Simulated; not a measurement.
# YbSCl, r2SCAN: a self-consistent calculation at fixed positions

Program: an electronic-structure code (development build), plane waves with its own PAW datasets. The system is an isolated atom, molecule or cluster in a periodic box.

## Input

Lengths are in Å, energies in eV and positions fractional. Keys for the starting density, mixing and convergence are left out.

```yaml
crystal:
  lattice:
    - [11.871189, 0.0, 0.0]
    - [0.0, 12.761255, 0.0]
    - [0.0, 0.0, 16.505397]
  atoms:
    - { symbol: Yb, position: [0.501145765, 0.504910047, 0.505765193], spin: 1 }
    - { symbol: S, position: [0.513656982, 0.547578211, 0.650207153] }
    - { symbol: Cl, position: [0.486343018, 0.452421789, 0.349792847] }
kpoints:
  mp_grid: { grid: [1, 1, 1], shift: [0.0, 0.0, 0.0] }
magnetization:
  spin_polarized: true
scf:
  occupations: { method: fermi_dirac }
hamiltonian:
  pseudopotentials: { kind: paw }
  xc: r2scan
basis:
  ecutwfc: 500
```

## Result

- Free energy: -15796.5415 eV per cell, -5265.5138 eV per atom (its zero depends on the PAW datasets)
- Energy extrapolated to zero smearing: -15796.4618 eV per cell
- Valence electrons: 37
- k-points at the start of the run: 1
- Spin: collinear
- Total spin moment of the cell: about 1.0 μB

Electrons near each atom are the smooth valence density's integral over a sphere (radii in Å: Yb 1.40, S 1.32, Cl 1.28). The spheres may overlap, only waves up to 11 Å⁻¹ are summed, and the values aren't ionic charges. The spin moments are the program's own, from other spheres that don't overlap.

| Atom | Electrons | Spin moment, μB |
|---|---|---|
| Yb 1 | 21.94 | 0.39 |
| S 2 | 5.16 | 0.33 |
| Cl 3 | 6.18 | 0.03 |

Long-wave Fourier components of the smooth valence density, as its integral over the cell times exp(-iG·r), in electrons:

| h k l | d, Å | Re | Im |
|---|---|---|---|
| 0 0 1 | 16.505 | -30.7 | 0.11 |
| 0 1 0 | 12.761 | -35.3 | 0.42 |
| 1 0 0 | 11.871 | -35.6 | 0.08 |
| 0 1 1 | 10.096 | 26.3 | -0.61 |
| 0 1 -1 | 10.096 | 32.6 | -0.42 |
| 1 0 1 | 9.637 | 28.8 | -0.17 |
| 1 0 -1 | 9.637 | 30.6 | -0.06 |
| 1 1 0 | 8.692 | 33.7 | -0.47 |
| 1 -1 0 | 8.692 | 34.3 | 0.31 |
| 0 0 2 | 8.253 | 17.8 | -0.75 |
| 1 1 1 | 7.691 | -24.6 | 0.68 |
| 1 1 -1 | 7.691 | -32.1 | 0.54 |
| 1 -1 1 | 7.691 | -30.9 | -0.35 |
| 1 -1 -1 | 7.691 | -26.6 | -0.42 |

This state isn't known to be the ground state.
